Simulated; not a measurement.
# GeO4Ca2, PBE: a self-consistent calculation at fixed positions

Program: an electronic-structure code (development build), plane waves with its own PAW datasets. The cell matches entry 1527982 of the Crystallography Open Database, at 0.979 times its volume per atom.

## Input

Lengths are in Å, energies in eV and positions fractional. Keys for the starting density, mixing and convergence are left out.

```yaml
crystal:
  lattice:
    - [0.0, 3.673396, 0.0]
    - [3.673396, 0.0, 0.0]
    - [1.836698, 1.836698, -5.89729]
  atoms:
    - { symbol: Ge, position: [0.0, 0.0, 0.0] }
    - { symbol: O, position: [0.162, 0.162, 0.676] }
    - { symbol: O, position: [0.838, 0.838, 0.324] }
    - { symbol: O, position: [0.0, 0.5, 0.0] }
    - { symbol: O, position: [0.5, 0.0, 0.0] }
    - { symbol: Ca, position: [0.353, 0.353, 0.294] }
    - { symbol: Ca, position: [0.647, 0.647, 0.706] }
kpoints:
  mp_grid: { grid: [5, 5, 3], shift: [0.0, 0.0, 0.5] }
magnetization:
  spin_polarized: false
scf:
  occupations: { method: gaussian, width: 0.2913 }
  lower_state_search: "off"
hamiltonian:
  pseudopotentials: { kind: paw }
  xc: pbe
basis:
  ecutwfc: 420
```

## Result

- Free energy: -10205.4206 eV per cell, -1457.9172 eV per atom (its zero depends on the PAW datasets)
- Energy extrapolated to zero smearing: -10205.4206 eV per cell
- Valence electrons: 58
- k-points at the start of the run: 24
- Spin: not polarised

Electrons near each atom are the smooth valence density's integral over a sphere (radii in Å: Ge 1.40, O 0.95, Ca 1.40). The spheres may overlap, only waves up to 11 Å⁻¹ are summed, and the values aren't ionic charges.

| Atom | Electrons |
|---|---|
| Ge 1 | 14.96 |
| O 2 | 5.71 |
| O 3 | 5.71 |
| O 4 | 5.87 |
| O 5 | 5.87 |
| Ca 6 | 8.64 |
| Ca 7 | 8.64 |

Long-wave Fourier components of the smooth valence density, as its integral over the cell times exp(-iG·r), in electrons:

| h k l | d, Å | Re | Im |
|---|---|---|---|
| 0 0 1 | 5.897 | 14.0 | 0.00 |
| 0 1 0 | 3.507 | 7.78 | 0.00 |
| 0 1 1 | 3.507 | 7.78 | 0.00 |
| 1 0 0 | 3.507 | 7.78 | 0.00 |
| 1 0 1 | 3.507 | 7.78 | 0.00 |
| 0 0 2 | 2.949 | 3.48 | 0.00 |
| 0 1 2 | 2.684 | 10.0 | 0.00 |
| 0 1 -1 | 2.684 | 10.0 | 0.00 |
| 1 0 2 | 2.684 | 10.0 | 0.00 |
| 1 0 -1 | 2.684 | 10.0 | 0.00 |
| 1 1 1 | 2.598 | 18.6 | 0.00 |
| 1 -1 0 | 2.598 | 18.6 | 0.00 |
| 1 1 0 | 2.377 | -5.14 | 0.00 |
| 1 1 2 | 2.377 | -5.14 | 0.00 |

This state isn't known to be the ground state.
